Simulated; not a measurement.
# H3, a composed functional: a self-consistent calculation at fixed positions

Program: an electronic-structure code (development build), plane waves with its own PAW datasets. The cell is a known structure type with other elements put in, then strained and with its atoms displaced. It was generated, and needn't be a real material.

## Input

Lengths are in Å, energies in eV and positions fractional. Keys for the starting density, mixing and convergence are left out.

```yaml
crystal:
  lattice:
    - [0.06771, 1.986192, 1.972007]
    - [2.052599, 0.022853, 2.016864]
    - [2.083165, 2.061615, -0.007713]
  atoms:
    - { symbol: H, position: [0.992955, 0.000108, 0.028756] }
    - { symbol: H, position: [0.264857, 0.309097, 0.264249] }
    - { symbol: H, position: [0.788838, 0.70353, 0.757489] }
kpoints:
  mp_grid: { grid: [8, 8, 7], shift: [0.5, 0.0, 0.5] }
magnetization:
  spin_polarized: false
scf:
  occupations: { method: fermi_dirac }
  lower_state_search: "off"
hamiltonian:
  pseudopotentials: { kind: paw }
  xc: { exchange: r2scan, correlation: pbe }
basis:
  ecutwfc: 500
```

## Result

- Free energy: -43.6491 eV per cell, -14.5497 eV per atom (its zero depends on the PAW datasets)
- Energy extrapolated to zero smearing: -43.6428 eV per cell
- Valence electrons: 3
- k-points at the start of the run: 224
- Spin: not polarised

Electrons near each atom are the smooth valence density's integral over a sphere (radii in Å: H 0.66). The spheres may overlap, only waves up to 11 Å⁻¹ are summed, and the values aren't ionic charges.

| Atom | Electrons |
|---|---|
| H 1 | 0.46 |
| H 2 | 0.45 |
| H 3 | 0.45 |

Long-wave Fourier components of the smooth valence density, as its integral over the cell times exp(-iG·r), in electrons:

| h k l | d, Å | Re | Im |
|---|---|---|---|
| 0 0 1 | 2.369 | 0.40 | -0.08 |
| 1 1 1 | 2.357 | 0.68 | -0.12 |
| 0 1 0 | 2.323 | 0.10 | 0.02 |
| 1 0 0 | 2.254 | 0.45 | 0.03 |
| 0 1 1 | 2.032 | -0.28 | -0.01 |
| 1 0 1 | 2.010 | -0.30 | 0.12 |
| 1 1 0 | 1.998 | -0.27 | 0.16 |
| 1 1 2 | 1.465 | 0.43 | -0.15 |
| 1 2 1 | 1.438 | 0.36 | -0.09 |
| 0 1 -1 | 1.436 | 0.40 | 0.03 |
| 1 0 -1 | 1.411 | 0.41 | 0.00 |
| 2 1 1 | 1.398 | 0.39 | -0.13 |
| 1 -1 0 | 1.395 | 0.36 | -0.03 |
| 1 2 2 | 1.242 | -0.03 | 0.01 |

This state isn't known to be the ground state.
